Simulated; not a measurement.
# Si4P4O2, PBEsol: a self-consistent calculation at fixed positions

Program: an electronic-structure code (development build), plane waves with its own PAW datasets. The cell is a known structure type with other elements put in, at an estimated volume. It was generated, and needn't be a real material.

## Input

Lengths are in Å, energies in eV and positions fractional. Keys for the starting density, mixing and convergence are left out.

```yaml
crystal:
  lattice:
    - [5.091625, 3.146725, 0.0]
    - [5.091625, -3.146725, 0.0]
    - [0.0, 0.0, -5.582634]
  atoms:
    - { symbol: Si, position: [0.322, 0.024, 0.679] }
    - { symbol: Si, position: [0.678, 0.976, 0.179] }
    - { symbol: Si, position: [0.976, 0.678, 0.679] }
    - { symbol: Si, position: [0.024, 0.322, 0.179] }
    - { symbol: P, position: [0.341, 0.069, 0.334] }
    - { symbol: P, position: [0.659, 0.931, 0.834] }
    - { symbol: P, position: [0.931, 0.659, 0.334] }
    - { symbol: P, position: [0.069, 0.341, 0.834] }
    - { symbol: O, position: [0.246, 0.754, 0.77] }
    - { symbol: O, position: [0.754, 0.246, 0.27] }
kpoints:
  mp_grid: { grid: [4, 4, 3], shift: [0.0, 0.0, 0.0] }
magnetization:
  spin_polarized: false
scf:
  occupations: { method: fermi_dirac, width: 0.0899 }
  lower_state_search: "off"
hamiltonian:
  pseudopotentials: { kind: paw }
  xc: pbesol
basis:
  ecutwfc: 420
```

## Result

- Free energy: -6562.6205 eV per cell, -656.2620 eV per atom (its zero depends on the PAW datasets)
- Energy extrapolated to zero smearing: -6562.6204 eV per cell
- Valence electrons: 48
- k-points at the start of the run: 14
- Spin: not polarised

Electrons near each atom are the smooth valence density's integral over a sphere (radii in Å: Si 1.40, P 1.39, O 0.95). The spheres may overlap, only waves up to 11 Å⁻¹ are summed, and the values aren't ionic charges.

| Atom | Electrons |
|---|---|
| Si 1 | 4.58 |
| Si 2 | 4.58 |
| Si 3 | 4.58 |
| Si 4 | 4.58 |
| P 5 | 5.43 |
| P 6 | 5.43 |
| P 7 | 5.43 |
| P 8 | 5.43 |
| O 9 | 5.57 |
| O 10 | 5.57 |

Long-wave Fourier components of the smooth valence density, as its integral over the cell times exp(-iG·r), in electrons:

| h k l | d, Å | Re | Im |
|---|---|---|---|
| 0 1 0 | 5.354 | 5.63 | 0.00 |
| 1 0 0 | 5.354 | 5.63 | 0.00 |
| 1 1 0 | 5.092 | -6.42 | 0.00 |
| 0 1 1 | 3.864 | -10.3 | -0.96 |
| 0 1 -1 | 3.864 | 10.3 | -0.96 |
| 1 0 1 | 3.864 | 10.3 | 0.96 |
| 1 0 -1 | 3.864 | -10.3 | 0.96 |
| 1 -1 0 | 3.147 | -11.5 | 0.00 |
| 2 1 0 | 2.988 | -5.92 | 0.00 |
| 1 2 0 | 2.988 | -5.92 | 0.00 |
| 0 0 2 | 2.791 | -13.3 | 5.13 |
| 1 -1 1 | 2.741 | -2.05 | 4.48 |
| 1 -1 -1 | 2.741 | 2.05 | 4.48 |
| 0 2 0 | 2.677 | -7.11 | 0.00 |

This state isn't known to be the ground state.
